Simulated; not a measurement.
# Er2B4Co6, r2SCAN +U: a self-consistent calculation at fixed positions

Program: an electronic-structure code (development build), plane waves with its own PAW datasets. The cell is a known structure type with other elements put in, at an estimated volume. It was generated, and needn't be a real material.

## Input

Lengths are in Å, energies in eV and positions fractional. Keys for the starting density, mixing and convergence are left out.

```yaml
crystal:
  lattice:
    - [0.0, 8.76639014, 0.0]
    - [5.06128153, 0.0, 0.0]
    - [0.0, 0.0, 3.06151238]
  atoms:
    - { symbol: Er, position: [0.0, 0.0, 0.0] }
    - { symbol: Er, position: [0.5, 0.5, 0.0] }
    - { symbol: B, position: [0.33335, 0.99995, 0.0] }
    - { symbol: B, position: [0.83335, 0.49995, 0.0] }
    - { symbol: B, position: [0.16665, 0.49995, 0.0] }
    - { symbol: B, position: [0.66665, 0.99995, 0.0] }
    - { symbol: Co, position: [0.0, 0.5, 0.5] }
    - { symbol: Co, position: [0.5, 0.0, 0.5] }
    - { symbol: Co, position: [0.25, 0.25, 0.5] }
    - { symbol: Co, position: [0.75, 0.75, 0.5] }
    - { symbol: Co, position: [0.25, 0.75, 0.5] }
    - { symbol: Co, position: [0.75, 0.25, 0.5] }
kpoints:
  mp_grid: { grid: [2, 4, 6], shift: [0.0, 0.5, 0.0] }
magnetization:
  spin_polarized: true
scf:
  occupations: { method: fermi_dirac }
hamiltonian:
  pseudopotentials: { kind: paw }
  xc: r2scan
  hubbard:
    projectors: all-electron-ortho-atomic
    sites:
      - { species: Co, l: d, u_eff: 3.34 }
      - { species: Er, l: f, u_eff: 4.03 }
basis:
  ecutwfc: 500
```

## Result

- Free energy: -55606.5695 eV per cell, -4633.8808 eV per atom (its zero depends on the PAW datasets)
- Energy extrapolated to zero smearing: -55606.5009 eV per cell
- Valence electrons: 158
- k-points at the start of the run: 24 (the crystal's symmetry wasn't imposed)
- Spin: collinear
- Total spin moment of the cell: about -4.1 μB

Electrons near each atom are the smooth valence density's integral over a sphere (radii in Å: Er 1.40, B 1.15, Co 1.39). The spheres may overlap, only waves up to 11 Å⁻¹ are summed, and the values aren't ionic charges. The spin moments are the program's own, from other spheres that don't overlap.

| Atom | Electrons | Spin moment, μB |
|---|---|---|
| Er 1 | 19.88 | -3.17 |
| Er 2 | 19.88 | -3.17 |
| B 3 | 2.93 | -0.02 |
| B 4 | 2.93 | -0.02 |
| B 5 | 2.93 | -0.02 |
| B 6 | 2.93 | -0.02 |
| Co 7 | 17.18 | -1.60 |
| Co 8 | 17.18 | -1.60 |
| Co 9 | 17.21 | 1.52 |
| Co 10 | 17.21 | 1.52 |
| Co 11 | 17.21 | 1.51 |
| Co 12 | 17.21 | 1.51 |

Long-wave Fourier components of the smooth valence density, as its integral over the cell times exp(-iG·r), in electrons:

| h k l | d, Å | Re | Im |
|---|---|---|---|
| 1 1 0 | 4.383 | 1.70 | 0.00 |
| 1 -1 0 | 4.383 | 1.70 | 0.00 |
| 2 0 0 | 4.383 | 1.64 | 0.00 |
| 0 0 1 | 3.062 | -41.6 | 0.00 |
| 0 2 0 | 2.531 | 6.22 | 0.00 |
| 3 1 0 | 2.531 | 6.15 | 0.00 |
| 3 -1 0 | 2.531 | 6.15 | 0.00 |
| 1 1 1 | 2.510 | 45.8 | 0.00 |
| 1 1 -1 | 2.510 | 45.8 | 0.00 |
| 1 -1 1 | 2.510 | 45.8 | 0.00 |
| 1 -1 -1 | 2.510 | 45.8 | 0.00 |
| 2 0 1 | 2.510 | 45.9 | 0.00 |
| 2 0 -1 | 2.510 | 45.9 | 0.00 |
| 2 2 0 | 2.192 | 82.6 | 0.00 |

A later search on this cell and these settings reached a lower state, so the state above isn't the ground state. An open f shell has many self-consistent states, and a run often ends in a higher one.
